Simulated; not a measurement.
# SZnGeLi, revPBE: a self-consistent calculation at fixed positions

Program: an electronic-structure code (development build), plane waves with its own PAW datasets. The system is an isolated atom, molecule or cluster in a periodic box.

## Input

Lengths are in Å, energies in eV and positions fractional. Keys for the starting density, mixing and convergence are left out.

```yaml
crystal:
  lattice:
    - [11.822336, 0.0, 0.0]
    - [0.0, 11.840977, 0.0]
    - [0.0, 0.0, 10.452188]
  atoms:
    - { symbol: S, position: [0.525388687, 0.462346758, 0.427109613], spin: 0.25 }
    - { symbol: Zn, position: [0.361082695, 0.358858909, 0.473177366], spin: 0.25 }
    - { symbol: Ge, position: [0.483319056, 0.641141091, 0.385149554], spin: 0.25 }
    - { symbol: Li, position: [0.638917305, 0.46475295, 0.614850446], spin: 0.25 }
kpoints:
  mp_grid: { grid: [1, 1, 1], shift: [0.0, 0.0, 0.0] }
magnetization:
  spin_polarized: true
scf:
  occupations: { method: fermi_dirac }
hamiltonian:
  pseudopotentials: { kind: paw }
  xc: revpbe
basis:
  ecutwfc: 420
```

## Result

- Free energy: -8729.6261 eV per cell, -2182.4065 eV per atom (its zero depends on the PAW datasets)
- Energy extrapolated to zero smearing: -8729.5787 eV per cell
- Valence electrons: 35
- k-points at the start of the run: 1
- Spin: collinear
- Total spin moment of the cell: about 1.0 μB

Electrons near each atom are the smooth valence density's integral over a sphere (radii in Å: S 1.32, Zn 1.40, Ge 1.40, Li 1.40). The spheres may overlap, only waves up to 11 Å⁻¹ are summed, and the values aren't ionic charges. The spin moments are the program's own, from other spheres that don't overlap.

| Atom | Electrons | Spin moment, μB |
|---|---|---|
| S 1 | 5.38 | 0.01 |
| Zn 2 | 11.00 | -0.01 |
| Ge 3 | 12.66 | 0.20 |
| Li 4 | 2.34 | 0.01 |

Long-wave Fourier components of the smooth valence density, as its integral over the cell times exp(-iG·r), in electrons:

| h k l | d, Å | Re | Im |
|---|---|---|---|
| 0 1 0 | 11.841 | -24.0 | -0.49 |
| 1 0 0 | 11.822 | -28.5 | -7.72 |
| 0 0 1 | 10.452 | -28.7 | -11.9 |
| 1 1 0 | 8.366 | 14.5 | 0.86 |
| 1 -1 0 | 8.366 | 24.9 | 6.69 |
| 0 1 1 | 7.836 | 24.7 | 10.2 |
| 0 1 -1 | 7.836 | 14.8 | -4.99 |
| 1 0 1 | 7.831 | 20.0 | 18.6 |
| 1 0 -1 | 7.831 | 26.0 | -3.78 |
| 1 1 1 | 6.532 | -13.8 | -9.94 |
| 1 1 -1 | 6.532 | -7.48 | 3.63 |
| 1 -1 1 | 6.532 | -14.0 | -12.3 |
| 1 -1 -1 | 6.532 | -28.5 | 3.31 |
| 0 2 0 | 5.920 | 1.61 | 1.61 |

This state isn't known to be the ground state.
